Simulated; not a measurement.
# LaS2Rb, PBE: a self-consistent calculation at fixed positions

Program: an electronic-structure code (development build), plane waves with its own PAW datasets. The cell matches entry 4030785 of the Crystallography Open Database, at 1.024 times its volume per atom.

## Input

Lengths are in Å, energies in eV and positions fractional. Keys for the starting density, mixing and convergence are left out.

```yaml
crystal:
  lattice:
    - [4.329508, 0.0, 0.0]
    - [-2.164754, 3.749469, 0.0]
    - [-2.164754, 1.249823, 7.702947]
  atoms:
    - { symbol: La, position: [0.5, 0.5, 0.5] }
    - { symbol: S, position: [0.2337, 0.7663, 0.7011] }
    - { symbol: S, position: [0.7663, 0.2337, 0.2989] }
    - { symbol: Rb, position: [0.0, 0.0, 0.0] }
kpoints:
  mp_grid: { grid: [5, 5, 3], shift: [0.0, 0.0, 0.5] }
magnetization:
  spin_polarized: false
scf:
  occupations: { method: gaussian, width: 0.0461 }
  lower_state_search: "off"
hamiltonian:
  pseudopotentials: { kind: paw }
  xc: pbe
basis:
  ecutwfc: 420
```

## Result

- Free energy: -11329.1895 eV per cell, -2832.2974 eV per atom (its zero depends on the PAW datasets)
- Energy extrapolated to zero smearing: -11329.1895 eV per cell
- Valence electrons: 32
- k-points at the start of the run: 24
- Spin: not polarised

Electrons near each atom are the smooth valence density's integral over a sphere (radii in Å: La 1.40, S 1.32, Rb 1.40). The spheres may overlap, only waves up to 11 Å⁻¹ are summed, and the values aren't ionic charges.

| Atom | Electrons |
|---|---|
| La 1 | 8.13 |
| S 2 | 5.34 |
| S 3 | 5.34 |
| Rb 4 | 7.47 |

Long-wave Fourier components of the smooth valence density, as its integral over the cell times exp(-iG·r), in electrons:

| h k l | d, Å | Re | Im |
|---|---|---|---|
| 0 0 1 | 7.703 | -4.67 | 0.00 |
| 0 0 2 | 3.852 | 4.84 | 0.00 |
| 0 1 0 | 3.701 | 0.66 | 0.00 |
| 1 0 0 | 3.701 | 0.66 | 0.00 |
| 1 -1 -1 | 3.701 | 0.66 | 0.00 |
| 0 1 1 | 3.566 | 3.38 | 0.00 |
| 1 0 -1 | 3.566 | 3.38 | 0.00 |
| 1 -1 0 | 3.566 | 3.38 | 0.00 |
| 0 1 -1 | 3.145 | 14.1 | 0.00 |
| 1 0 1 | 3.145 | 14.1 | 0.00 |
| 1 -1 -2 | 3.145 | 14.1 | 0.00 |
| 1 -1 1 | 2.912 | 2.70 | 0.00 |
| 0 1 2 | 2.912 | 2.70 | 0.00 |
| 1 0 -2 | 2.912 | 2.70 | 0.00 |

This state isn't known to be the ground state.
